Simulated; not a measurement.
# S2TlCo2, BLYP: a self-consistent calculation at fixed positions

Program: an electronic-structure code (development build), plane waves with its own PAW datasets. The cell is strained, with displaced atoms. It was generated, and needn't be a real material.

## Input

Lengths are in Å, energies in eV and positions fractional. Keys for the starting density, mixing and convergence are left out.

```yaml
crystal:
  lattice:
    - [0.128126, 3.802587, 0.067629]
    - [3.710903, 0.128126, -0.0944]
    - [2.08298, 1.848248, -6.158524]
  atoms:
    - { symbol: S, position: [0.368262, 0.353886, 0.300267] }
    - { symbol: S, position: [0.627845, 0.664709, 0.697723] }
    - { symbol: Tl, position: [0.015168, 0.008378, 0.999119] }
    - { symbol: Co, position: [0.754527, 0.242143, 0.504867] }
    - { symbol: Co, position: [0.238054, 0.747058, 0.509031] }
kpoints:
  mp_grid: { grid: [5, 5, 3], shift: [0.0, 0.5, 0.0] }
magnetization:
  spin_polarized: false
scf:
  occupations: { method: fermi_dirac, width: 0.0337 }
  lower_state_search: "off"
hamiltonian:
  pseudopotentials: { kind: paw }
  xc: blyp
basis:
  ecutwfc: 420
```

## Result

- Free energy: -23554.8354 eV per cell, -4710.9671 eV per atom (its zero depends on the PAW datasets)
- Energy extrapolated to zero smearing: -23554.8229 eV per cell
- Valence electrons: 59
- k-points at the start of the run: 38
- Spin: not polarised

Electrons near each atom are the smooth valence density's integral over a sphere (radii in Å: S 1.32, Tl 1.40, Co 1.39). The spheres may overlap, only waves up to 11 Å⁻¹ are summed, and the values aren't ionic charges.

| Atom | Electrons |
|---|---|
| S 1 | 5.55 |
| S 2 | 5.69 |
| Tl 3 | 11.22 |
| Co 4 | 17.19 |
| Co 5 | 17.16 |

Long-wave Fourier components of the smooth valence density, as the integral over the cell of the density times exp(-iG·r), in electrons:

| h k l | d, Å | Re | Im |
|---|---|---|---|
| 0 0 1 | 6.136 | -23.5 | 1.41 |
| 1 0 0 | 3.666 | 4.93 | -0.81 |
| 0 1 1 | 3.597 | 3.24 | -0.16 |
| 1 0 1 | 3.585 | 3.87 | -0.76 |
| 0 1 0 | 3.491 | 4.74 | -0.20 |
| 0 0 2 | 3.068 | 28.1 | -2.22 |
| 1 0 -1 | 2.838 | 9.19 | -0.73 |
| 0 1 2 | 2.821 | 11.9 | -0.53 |
| 1 1 1 | 2.746 | -13.4 | -1.40 |
| 1 0 2 | 2.728 | 11.1 | -0.45 |
| 0 1 -1 | 2.673 | 9.96 | -0.62 |
| 1 -1 0 | 2.561 | -13.6 | 0.29 |
| 1 1 2 | 2.517 | 26.9 | -1.39 |
| 1 1 0 | 2.496 | 27.4 | 0.53 |

This state isn't known to be the ground state. Spin polarisation was switched off, and a magnetic state may lie much lower.
